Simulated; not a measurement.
# Bi4Cl4Se4, a composed functional: a self-consistent calculation at fixed positions

Program: an electronic-structure code (development build), plane waves with its own PAW datasets. The cell is a known structure type with other elements put in, at an estimated volume. It was generated, and needn't be a real material.

## Input

Lengths are in Å, energies in eV and positions fractional. Keys for the starting density, mixing and convergence are left out.

```yaml
crystal:
  lattice:
    - [7.855902, 0.0, 0.0]
    - [0.0, 10.069838, 0.0]
    - [0.0, 0.0, 4.080988]
  atoms:
    - { symbol: Bi, position: [0.14, 0.138, 0.25] }
    - { symbol: Bi, position: [0.86, 0.862, 0.75] }
    - { symbol: Bi, position: [0.64, 0.362, 0.25] }
    - { symbol: Bi, position: [0.36, 0.638, 0.75] }
    - { symbol: Cl, position: [0.5, 0.79, 0.25] }
    - { symbol: Cl, position: [0.5, 0.21, 0.75] }
    - { symbol: Cl, position: [0.0, 0.71, 0.25] }
    - { symbol: Cl, position: [0.0, 0.29, 0.75] }
    - { symbol: Se, position: [0.77, 0.04, 0.25] }
    - { symbol: Se, position: [0.23, 0.96, 0.75] }
    - { symbol: Se, position: [0.27, 0.46, 0.25] }
    - { symbol: Se, position: [0.73, 0.54, 0.75] }
kpoints:
  mp_grid: { grid: [3, 2, 5], shift: [0.5, 0.5, 0.5] }
magnetization:
  spin_polarized: false
scf:
  occupations: { method: fermi_dirac, width: 0.0229 }
  lower_state_search: "off"
hamiltonian:
  pseudopotentials: { kind: paw }
  xc: { exchange: r2scan, correlation: pbesol }
basis:
  ecutwfc: 500
```

## Result

- Free energy: -75993.5345 eV per cell, -6332.7945 eV per atom (its zero depends on the PAW datasets)
- Energy extrapolated to zero smearing: -75993.5345 eV per cell
- Valence electrons: 152
- k-points at the start of the run: 6
- Spin: not polarised

Electrons near each atom are the smooth valence density's integral over a sphere (radii in Å: Bi 1.40, Cl 1.28, Se 1.40). The spheres may overlap, only waves up to 11 Å⁻¹ are summed, and the values aren't ionic charges.

| Atom | Electrons |
|---|---|
| Bi 1 | 12.55 |
| Bi 2 | 12.55 |
| Bi 3 | 12.55 |
| Bi 4 | 12.55 |
| Cl 5 | 6.26 |
| Cl 6 | 6.26 |
| Cl 7 | 6.26 |
| Cl 8 | 6.26 |
| Se 9 | 15.00 |
| Se 10 | 15.00 |
| Se 11 | 15.00 |
| Se 12 | 15.00 |

Long-wave Fourier components of the smooth valence density, as its integral over the cell times exp(-iG·r), in electrons:

| h k l | d, Å | Re | Im |
|---|---|---|---|
| 1 1 0 | 6.194 | 21.5 | 0.00 |
| 1 -1 0 | 6.194 | 21.5 | 0.00 |
| 0 2 0 | 5.035 | 21.5 | 0.00 |
| 1 2 0 | 4.239 | -6.45 | 0.00 |
| 1 -2 0 | 4.239 | 6.45 | 0.00 |
| 2 0 0 | 3.928 | -37.3 | 0.00 |
| 0 1 1 | 3.782 | -23.6 | 0.00 |
| 0 1 -1 | 3.782 | 23.6 | 0.00 |
| 2 1 0 | 3.659 | -25.0 | 0.00 |
| 2 -1 0 | 3.659 | 25.0 | 0.00 |
| 1 1 1 | 3.408 | 27.7 | 0.00 |
| 1 1 -1 | 3.408 | -27.7 | 0.00 |
| 1 -1 1 | 3.408 | 27.7 | 0.00 |
| 1 -1 -1 | 3.408 | -27.7 | 0.00 |

This state isn't known to be the ground state.
